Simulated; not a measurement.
# Hg2CuHf, PBE0: a self-consistent calculation at fixed positions

Program: an electronic-structure code (development build), plane waves with its own PAW datasets. The cell is strained, with displaced atoms. It was generated, and needn't be a real material.

## Input

Lengths are in Å, energies in eV and positions fractional. Keys for the starting density, mixing and convergence are left out.

```yaml
crystal:
  lattice:
    - [0.063077, 3.54925, 3.485467]
    - [3.526971, 0.047661, 3.500884]
    - [3.565747, 3.603442, 0.008885]
  atoms:
    - { symbol: Hg, position: [0.988717, 0.996332, 0.014074], spin: 0.0 }
    - { symbol: Hg, position: [0.745612, 0.746413, 0.739611], spin: 0.0 }
    - { symbol: Cu, position: [0.493962, 0.502333, 0.502701], spin: 1.0 }
    - { symbol: Hf, position: [0.244238, 0.245812, 0.252943], spin: 0.0 }
kpoints:
  mp_grid: { grid: [3, 3, 3], shift: [0, 0, 0] }
magnetization:
  spin_polarized: true
scf:
  occupations: { method: fermi_dirac }
  lower_state_search: full
hamiltonian:
  pseudopotentials: { kind: paw }
  xc: pbe0
basis:
  ecutwfc: 420
```

## Result

The hybrid ran on the mesh above. Its free energy and density were then corrected to a 5×5×5 mesh, by adding the change that a PBE run showed between the two meshes.

- Free energy: -49970.2827 eV per cell, -12492.5707 eV per atom (its zero depends on the PAW datasets)
- Valence electrons: 85
- Spin: collinear
- Total spin moment of the cell: about 0.3 μB

Electrons near each atom are the smooth valence density's integral over a sphere (radii in Å: Hg 1.40, Cu 1.40, Hf 1.40). The spheres may overlap, only waves up to 11 Å⁻¹ are summed, and the values aren't ionic charges. The spin moments are the program's own, from other spheres that don't overlap.

| Atom | Electrons | Spin moment, μB |
|---|---|---|
| Hg 1 | 18.65 | 0.02 |
| Hg 2 | 18.52 | 0.01 |
| Cu 3 | 18.29 | 0.05 |
| Hf 4 | 23.56 | 0.12 |

Long-wave Fourier components of the smooth valence density, as its integral over the cell times exp(-iG·r), in electrons:

| h k l | d, Å | Re | Im |
|---|---|---|---|
| 1 1 1 | 4.108 | -0.15 | 5.06 |
| 0 0 1 | 4.094 | -2.45 | -6.10 |
| 0 1 0 | 4.036 | -0.88 | -4.37 |
| 1 0 0 | 4.012 | -0.81 | -4.48 |
| 1 0 1 | 3.551 | -3.29 | -1.56 |
| 0 1 1 | 3.514 | -3.28 | -2.79 |
| 1 1 0 | 3.489 | -3.27 | -0.20 |
| 1 1 2 | 2.535 | 49.6 | 1.28 |
| 0 1 -1 | 2.491 | 49.0 | 1.41 |
| 2 1 1 | 2.486 | 48.8 | 4.05 |
| 1 2 1 | 2.484 | 48.8 | 2.66 |
| 1 0 -1 | 2.467 | 48.4 | 2.78 |
| 1 -1 0 | 2.462 | 48.5 | 1.38 |
| 2 1 2 | 2.153 | -4.44 | -5.13 |

This state isn't known to be the ground state.
